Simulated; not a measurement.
# Bi4Au2, a composed functional: a self-consistent calculation at fixed positions

Program: an electronic-structure code (development build), plane waves with its own PAW datasets. The cell is a known structure type with other elements put in, at an estimated volume, with no exact symmetry. It was generated, and needn't be a real material.

## Input

Lengths are in Å, energies in eV and positions fractional. Keys for the starting density, mixing and convergence are left out.

```yaml
crystal:
  lattice:
    - [-0.05616105, 4.28976815, -0.02450994]
    - [6.67834468, -2.22905927, 0.11133887]
    - [1.20213417, 0.01558199, -5.55541814]
  atoms:
    - { symbol: Bi, position: [0.146089, 0.362208, 0.776588] }
    - { symbol: Bi, position: [0.735499, 0.675754, 0.285508] }
    - { symbol: Bi, position: [0.574898, 0.099862, 0.288776] }
    - { symbol: Bi, position: [0.444513, 0.896054, 0.835304] }
    - { symbol: Au, position: [0.245885, 0.428009, 0.221929] }
    - { symbol: Au, position: [0.837716, 0.555574, 0.802001] }
kpoints:
  mp_grid: { grid: [5, 3, 3], shift: [0.0, 0.0, 0.0] }
magnetization:
  spin_polarized: false
scf:
  occupations: { method: tetrahedron }
  lower_state_search: "off"
hamiltonian:
  pseudopotentials: { kind: paw }
  xc: { exchange: { b88: 0.3, pbe: 0.7 }, correlation: lda }
basis:
  ecutwfc: 420
```

## Result

- Free energy: -76536.5438 eV per cell, -12756.0906 eV per atom (its zero depends on the PAW datasets)
- Valence electrons: 98
- k-points at the start of the run: 23
- Spin: not polarised

Electrons near each atom are the smooth valence density's integral over a sphere (radii in Å: Bi 1.40, Au 1.40). The spheres may overlap, only waves up to 11 Å⁻¹ are summed, and the values aren't ionic charges.

| Atom | Electrons |
|---|---|
| Bi 1 | 13.31 |
| Bi 2 | 13.10 |
| Bi 3 | 12.85 |
| Bi 4 | 12.86 |
| Au 5 | 18.21 |
| Au 6 | 18.31 |

Long-wave Fourier components of the smooth valence density, as its integral over the cell times exp(-iG·r), in electrons:

| h k l | d, Å | Re | Im |
|---|---|---|---|
| 0 1 0 | 6.519 | -24.7 | 0.33 |
| 0 0 1 | 5.572 | 10.7 | -1.83 |
| 0 1 1 | 4.720 | -10.5 | -1.53 |
| 1 -1 0 | 4.107 | -5.18 | 6.77 |
| 1 0 0 | 4.041 | -5.50 | 1.05 |
| 0 1 -1 | 3.875 | 0.91 | 4.80 |
| 1 -1 -1 | 3.391 | -11.8 | 14.6 |
| 1 0 1 | 3.388 | -0.10 | 8.34 |
| 0 2 0 | 3.260 | 15.8 | 3.53 |
| 1 -1 1 | 3.228 | 4.54 | -10.5 |
| 1 0 -1 | 3.166 | 2.11 | -16.2 |
| 1 -2 0 | 3.095 | -34.7 | -4.05 |
| 0 2 1 | 3.091 | -6.39 | 12.1 |
| 1 1 0 | 3.011 | -37.2 | -0.19 |

This state isn't known to be the ground state.
